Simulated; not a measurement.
# Co4I8, a composed functional: a self-consistent calculation at fixed positions

Program: an electronic-structure code (development build), plane waves with its own PAW datasets. The cell is disordered. It was generated, and needn't be a real material.

## Input

Lengths are in Å, energies in eV and positions fractional. Keys for the starting density, mixing and convergence are left out.

```yaml
crystal:
  lattice:
    - [6.119949, 0.255428, -0.474727]
    - [-0.174816, 7.431176, -0.092606]
    - [0.507529, -0.647786, 8.486205]
  atoms:
    - { symbol: Co, position: [0.375298, 0.310191, 0.627731] }
    - { symbol: Co, position: [0.435768, 0.847364, 0.773329] }
    - { symbol: Co, position: [0.438253, 0.456893, 0.312199] }
    - { symbol: Co, position: [0.860478, 0.60732, 0.18613] }
    - { symbol: I, position: [0.679677, 0.841805, 0.458686] }
    - { symbol: I, position: [0.004996, 0.038914, 0.691707] }
    - { symbol: I, position: [0.554308, 0.107041, 0.072951] }
    - { symbol: I, position: [0.983741, 0.422404, 0.873818] }
    - { symbol: I, position: [0.871967, 0.435326, 0.512228] }
    - { symbol: I, position: [0.045409, 0.210636, 0.191461] }
    - { symbol: I, position: [0.190885, 0.858254, 0.356727] }
    - { symbol: I, position: [0.477863, 0.510861, 0.957439] }
kpoints:
  mp_grid: { grid: [3, 3, 2], shift: [0.0, 0.5, 0.0] }
magnetization:
  spin_polarized: false
scf:
  occupations: { method: fermi_dirac }
  lower_state_search: "off"
hamiltonian:
  pseudopotentials: { kind: paw }
  xc: { exchange: r2scan, correlation: pbesol }
basis:
  ecutwfc: 500
```

## Result

- Free energy: -80827.8101 eV per cell, -6735.6508 eV per atom (its zero depends on the PAW datasets)
- Energy extrapolated to zero smearing: -80827.4150 eV per cell
- Valence electrons: 204
- k-points at the start of the run: 10
- Spin: not polarised

Electrons near each atom are the smooth valence density's integral over a sphere (radii in Å: Co 1.39, I 1.40). The spheres may overlap, only waves up to 11 Å⁻¹ are summed, and the values aren't ionic charges.

| Atom | Electrons |
|---|---|
| Co 1 | 15.76 |
| Co 2 | 15.73 |
| Co 3 | 15.79 |
| Co 4 | 15.86 |
| I 5 | 15.05 |
| I 6 | 15.05 |
| I 7 | 15.07 |
| I 8 | 15.04 |
| I 9 | 15.03 |
| I 10 | 15.02 |
| I 11 | 15.05 |
| I 12 | 15.04 |

Long-wave Fourier components of the smooth valence density, as the integral over the cell of the density times exp(-iG·r), in electrons:

| h k l | d, Å | Re | Im |
|---|---|---|---|
| 0 0 1 | 8.490 | -9.01 | -9.03 |
| 0 1 0 | 7.403 | -18.8 | -11.7 |
| 1 0 0 | 6.141 | -5.48 | -1.07 |
| 0 1 -1 | 5.844 | -16.2 | -22.8 |
| 0 1 1 | 5.348 | -4.01 | 0.11 |
| 1 0 -1 | 5.022 | -17.4 | 7.59 |
| 1 0 1 | 4.931 | 1.56 | -5.11 |
| 1 1 0 | 4.767 | -9.32 | -21.9 |
| 1 -1 0 | 4.687 | 11.1 | 1.20 |
| 1 1 -1 | 4.292 | -12.1 | -0.33 |
| 0 0 2 | 4.245 | -13.8 | -1.48 |
| 1 -1 1 | 4.178 | -35.1 | -1.93 |
| 1 1 1 | 4.034 | 6.05 | -1.28 |
| 1 -1 -1 | 4.032 | 2.00 | 12.3 |

This state isn't known to be the ground state. Spin polarisation was switched off, and a magnetic state may lie much lower.
